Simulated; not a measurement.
# Mn4Rh4, a composed functional: a self-consistent calculation at fixed positions

Program: an electronic-structure code (development build), plane waves with its own PAW datasets. The cell is disordered. It was generated, and needn't be a real material.

## Input

Lengths are in Å, energies in eV and positions fractional. Keys for the starting density, mixing and convergence are left out.

```yaml
crystal:
  lattice:
    - [5.06001, -0.635431, -0.71248]
    - [0.590387, 4.717648, -0.221968]
    - [-0.711426, -0.012785, 5.131021]
  atoms:
    - { symbol: Mn, position: [0.197938, 0.144678, 0.053752] }
    - { symbol: Mn, position: [0.176251, 0.314635, 0.531722] }
    - { symbol: Rh, position: [0.216632, 0.823505, 0.654336] }
    - { symbol: Rh, position: [0.353708, 0.648061, 0.118643] }
    - { symbol: Rh, position: [0.676294, 0.062648, 0.802616] }
    - { symbol: Rh, position: [0.861805, 0.528166, 0.063998] }
    - { symbol: Mn, position: [0.764767, 0.94292, 0.349502] }
    - { symbol: Mn, position: [0.698082, 0.443061, 0.49475] }
kpoints:
  mp_grid: { grid: [4, 4, 4], shift: [0.0, 0.0, 0.5] }
magnetization:
  spin_polarized: false
scf:
  occupations: { method: fermi_dirac, width: 0.0221 }
  lower_state_search: "off"
hamiltonian:
  pseudopotentials: { kind: paw }
  xc: { exchange: { rpbe: 0.41, slater: 0.59 }, correlation: pbe }
basis:
  ecutwfc: 420
```

## Result

- Free energy: -40610.1029 eV per cell, -5076.2629 eV per atom (its zero depends on the PAW datasets)
- Energy extrapolated to zero smearing: -40610.0911 eV per cell
- Valence electrons: 128
- k-points at the start of the run: 32
- Spin: not polarised

Electrons near each atom are the smooth valence density's integral over a sphere (radii in Å: Mn 1.40, Rh 1.40). The spheres may overlap, only waves up to 11 Å⁻¹ are summed, and the values aren't ionic charges.

| Atom | Electrons |
|---|---|
| Mn 1 | 14.54 |
| Mn 2 | 14.53 |
| Rh 3 | 16.33 |
| Rh 4 | 16.36 |
| Rh 5 | 16.19 |
| Rh 6 | 16.25 |
| Mn 7 | 14.61 |
| Mn 8 | 14.54 |

Long-wave Fourier components of the smooth valence density, as its integral over the cell times exp(-iG·r), in electrons:

| h k l | d, Å | Re | Im |
|---|---|---|---|
| 0 0 1 | 4.974 | -0.91 | -2.69 |
| 1 0 0 | 4.955 | 4.18 | -0.29 |
| 0 1 0 | 4.749 | -0.17 | -1.01 |
| 1 0 -1 | 4.114 | -4.75 | -3.97 |
| 0 1 -1 | 3.555 | -5.34 | -8.17 |
| 1 -1 0 | 3.450 | -5.06 | 5.26 |
| 1 1 0 | 3.408 | 0.13 | -6.68 |
| 0 1 1 | 3.326 | 4.74 | 17.0 |
| 1 1 -1 | 3.181 | -0.34 | -12.9 |
| 1 0 1 | 3.113 | 4.48 | -7.73 |
| 1 -1 -1 | 3.043 | -11.4 | 15.1 |
| 1 -1 1 | 2.664 | 2.05 | -15.5 |
| 1 1 1 | 2.546 | -9.59 | -1.08 |
| 1 0 -2 | 2.514 | 41.9 | -1.70 |

This state isn't known to be the ground state.
